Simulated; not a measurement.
# CdO, r2SCAN: a self-consistent calculation at fixed positions

Program: an electronic-structure code (development build), plane waves with its own PAW datasets. The cell matches entry 1011051 of the Crystallography Open Database, at 0.977 times its volume per atom.

## Input

Lengths are in Å, energies in eV and positions fractional. Keys for the starting density, mixing and convergence are left out.

```yaml
crystal:
  lattice:
    - [0.0, 2.346558, 2.346558]
    - [2.346558, 0.0, 2.346558]
    - [2.346558, 2.346558, 0.0]
  atoms:
    - { symbol: Cd, position: [0.0, 0.0, 0.0], spin: 0.5 }
    - { symbol: O, position: [0.5, 0.5, 0.5], spin: 0.5 }
kpoints:
  mp_grid: { grid: [7, 7, 7], shift: [0.0, 0.0, 0.0] }
magnetization:
  spin_polarized: true
scf:
  occupations: { method: fermi_dirac, width: 0.0284 }
hamiltonian:
  pseudopotentials: { kind: paw }
  xc: r2scan
basis:
  ecutwfc: 500
total_charge: 1.0
```

## Result

- Free energy: -8848.3493 eV per cell, -4424.1746 eV per atom (its zero depends on the PAW datasets)
- Energy extrapolated to zero smearing: -8848.3475 eV per cell
- Valence electrons: 25
- k-points at the start of the run: 20
- Spin: collinear
- Total spin moment of the cell: about 1.0 μB

Electrons near each atom are the smooth valence density's integral over a sphere (radii in Å: Cd 1.40, O 0.95). The spheres may overlap, only waves up to 11 Å⁻¹ are summed, and the values aren't ionic charges. The spin moments are the program's own, from other spheres that don't overlap.

| Atom | Electrons | Spin moment, μB |
|---|---|---|
| Cd 1 | 18.34 | 0.13 |
| O 2 | 5.31 | 0.91 |

Long-wave Fourier components of the smooth valence density, as its integral over the cell times exp(-iG·r), in electrons:

| h k l | d, Å | Re | Im |
|---|---|---|---|
| 0 0 1 | 2.710 | 8.46 | 0.00 |
| 0 1 0 | 2.710 | 8.46 | 0.00 |
| 1 0 0 | 2.710 | 8.46 | 0.00 |
| 1 1 1 | 2.710 | 8.46 | 0.00 |
| 0 1 1 | 2.347 | 14.6 | 0.00 |
| 1 0 1 | 2.347 | 14.6 | 0.00 |
| 1 1 0 | 2.347 | 14.6 | 0.00 |
| 0 1 -1 | 1.659 | 9.23 | 0.00 |
| 1 0 -1 | 1.659 | 9.23 | 0.00 |
| 1 1 2 | 1.659 | 9.23 | 0.00 |
| 1 -1 0 | 1.659 | 9.23 | 0.00 |
| 1 2 1 | 1.659 | 9.23 | 0.00 |
| 2 1 1 | 1.659 | 9.23 | 0.00 |
| 0 1 2 | 1.415 | 3.72 | 0.00 |

This state isn't known to be the ground state.
